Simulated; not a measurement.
# O6KSP4, r2SCAN: a self-consistent calculation at fixed positions

Program: an electronic-structure code (development build), plane waves with its own PAW datasets. The cell is a known structure type with other elements put in, then strained and with its atoms displaced. It was generated, and needn't be a real material.

## Input

Lengths are in Å, energies in eV and positions fractional. Keys for the starting density, mixing and convergence are left out.

```yaml
crystal:
  lattice:
    - [5.089531, -0.064334, -0.095473]
    - [-2.600481, 4.561211, -0.005098]
    - [-0.161425, -0.103152, 8.554301]
  atoms:
    - { symbol: O, position: [0.453002, 0.974021, 0.323251] }
    - { symbol: O, position: [0.452996, 0.497798, 0.281671] }
    - { symbol: O, position: [0.978367, 0.49055, 0.303263] }
    - { symbol: O, position: [0.977513, 0.488427, 0.687102] }
    - { symbol: O, position: [0.553771, 0.51813, 0.665377] }
    - { symbol: O, position: [0.504046, 0.037304, 0.643287] }
    - { symbol: K, position: [0.957386, 0.980838, 0.491974] }
    - { symbol: S, position: [0.982279, 0.974324, 0.008037] }
    - { symbol: P, position: [0.299865, 0.606122, 0.21048] }
    - { symbol: P, position: [0.697298, 0.338236, 0.208718] }
    - { symbol: P, position: [0.371079, 0.675612, 0.802511] }
    - { symbol: P, position: [0.672242, 0.340475, 0.794433] }
kpoints:
  mp_grid: { grid: [4, 4, 2], shift: [0.5, 0.0, 0.0] }
magnetization:
  spin_polarized: false
scf:
  occupations: { method: gaussian, width: 0.0408 }
  lower_state_search: "off"
hamiltonian:
  pseudopotentials: { kind: paw }
  xc: r2scan
basis:
  ecutwfc: 500
```

## Result

- Free energy: -8890.4327 eV per cell, -740.8694 eV per atom (its zero depends on the PAW datasets)
- Energy extrapolated to zero smearing: -8890.4305 eV per cell
- Valence electrons: 71
- k-points at the start of the run: 16
- Spin: not polarised

Electrons near each atom are the smooth valence density's integral over a sphere (radii in Å: O 0.95, K 1.40, S 1.32, P 1.39). The spheres may overlap, only waves up to 11 Å⁻¹ are summed, and the values aren't ionic charges.

| Atom | Electrons |
|---|---|
| O 1 | 5.62 |
| O 2 | 6.20 |
| O 3 | 6.14 |
| O 4 | 5.76 |
| O 5 | 5.71 |
| O 6 | 5.55 |
| K 7 | 7.82 |
| S 8 | 4.96 |
| P 9 | 7.91 |
| P 10 | 6.21 |
| P 11 | 4.23 |
| P 12 | 5.87 |

Long-wave Fourier components of the smooth valence density, as its integral over the cell times exp(-iG·r), in electrons:

| h k l | d, Å | Re | Im |
|---|---|---|---|
| 0 0 1 | 8.548 | -12.3 | -2.16 |
| 0 1 0 | 4.527 | -6.41 | 0.43 |
| 1 -1 0 | 4.483 | -5.30 | -0.84 |
| 1 0 0 | 4.386 | -4.61 | 2.84 |
| 0 0 2 | 4.274 | -17.8 | -3.49 |
| 0 1 -1 | 4.042 | -3.02 | -0.24 |
| 1 -1 -1 | 4.006 | -1.15 | 0.52 |
| 1 0 -1 | 3.975 | 6.35 | -0.91 |
| 0 1 1 | 3.961 | -1.67 | 0.49 |
| 1 -1 1 | 3.936 | 4.68 | 0.77 |
| 1 0 1 | 3.833 | -3.19 | -2.27 |
| 0 1 -2 | 3.146 | 22.1 | -0.99 |
| 1 0 -2 | 3.132 | 10.4 | -0.34 |
| 1 -1 -2 | 3.127 | 16.6 | 1.42 |

This state isn't known to be the ground state.
